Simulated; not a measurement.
# F6NaTlRh, PBE: a self-consistent calculation at fixed positions

Program: an electronic-structure code (development build), plane waves with its own PAW datasets. The cell is a crystal's, with a point defect. It was generated, and needn't be a real material.

## Input

Lengths are in Å, energies in eV and positions fractional. Keys for the starting density, mixing and convergence are left out.

```yaml
crystal:
  lattice:
    - [-0.152928, 4.257006, 4.490428]
    - [3.973025, 0.05561, 4.281891]
    - [3.98957, 4.065013, 0.039065]
  atoms:
    - { symbol: F, position: [0.768165, 0.243623, 0.229345] }
    - { symbol: F, position: [0.239878, 0.773048, 0.227382] }
    - { symbol: F, position: [0.22889, 0.762852, 0.765906] }
    - { symbol: F, position: [0.767858, 0.227125, 0.778814] }
    - { symbol: F, position: [0.238396, 0.227239, 0.774576] }
    - { symbol: F, position: [0.767167, 0.766727, 0.229186] }
    - { symbol: Na, position: [0.498198, 0.502413, 0.504304] }
    - { symbol: Tl, position: [0.751895, 0.757097, 0.748049] }
    - { symbol: Rh, position: [0.011296, 0.997296, 0.99918] }
kpoints:
  mp_grid: { grid: [4, 4, 4], shift: [0.5, 0.0, 0.5] }
magnetization:
  spin_polarized: false
scf:
  occupations: { method: fermi_dirac }
  lower_state_search: "off"
hamiltonian:
  pseudopotentials: { kind: paw }
  xc: pbe
basis:
  ecutwfc: 420
```

## Result

- Free energy: -24184.1480 eV per cell, -2687.1276 eV per atom (its zero depends on the PAW datasets)
- Energy extrapolated to zero smearing: -24184.0341 eV per cell
- Valence electrons: 81
- k-points at the start of the run: 32
- Spin: not polarised

Electrons near each atom are the smooth valence density's integral over a sphere (radii in Å: F 0.96, Na 1.40, Tl 1.40, Rh 1.40). The spheres may overlap, only waves up to 11 Å⁻¹ are summed, and the values aren't ionic charges.

| Atom | Electrons |
|---|---|
| F 1 | 6.69 |
| F 2 | 6.70 |
| F 3 | 6.71 |
| F 4 | 6.69 |
| F 5 | 6.65 |
| F 6 | 6.64 |
| Na 7 | 8.51 |
| Tl 8 | 11.08 |
| Rh 9 | 16.78 |

Long-wave Fourier components of the smooth valence density, as its integral over the cell times exp(-iG·r), in electrons:

| h k l | d, Å | Re | Im |
|---|---|---|---|
| 1 0 0 | 5.037 | 10.0 | 8.85 |
| 1 1 1 | 4.794 | 8.38 | -10.2 |
| 0 0 1 | 4.741 | 11.1 | 9.85 |
| 0 1 0 | 4.724 | 10.4 | 9.96 |
| 1 1 0 | 4.358 | 24.0 | -0.68 |
| 1 0 1 | 4.127 | 23.8 | -0.50 |
| 0 1 1 | 4.054 | 23.5 | 0.15 |
| 2 1 1 | 3.086 | 13.7 | -0.60 |
| 1 0 -1 | 3.027 | 13.7 | -0.65 |
| 1 -1 0 | 2.939 | 13.2 | -0.96 |
| 0 1 -1 | 2.914 | 13.6 | -1.08 |
| 1 2 1 | 2.913 | 12.9 | -1.62 |
| 1 1 2 | 2.847 | 12.9 | -0.79 |
| 2 1 0 | 2.679 | 1.78 | -7.31 |

This state isn't known to be the ground state.
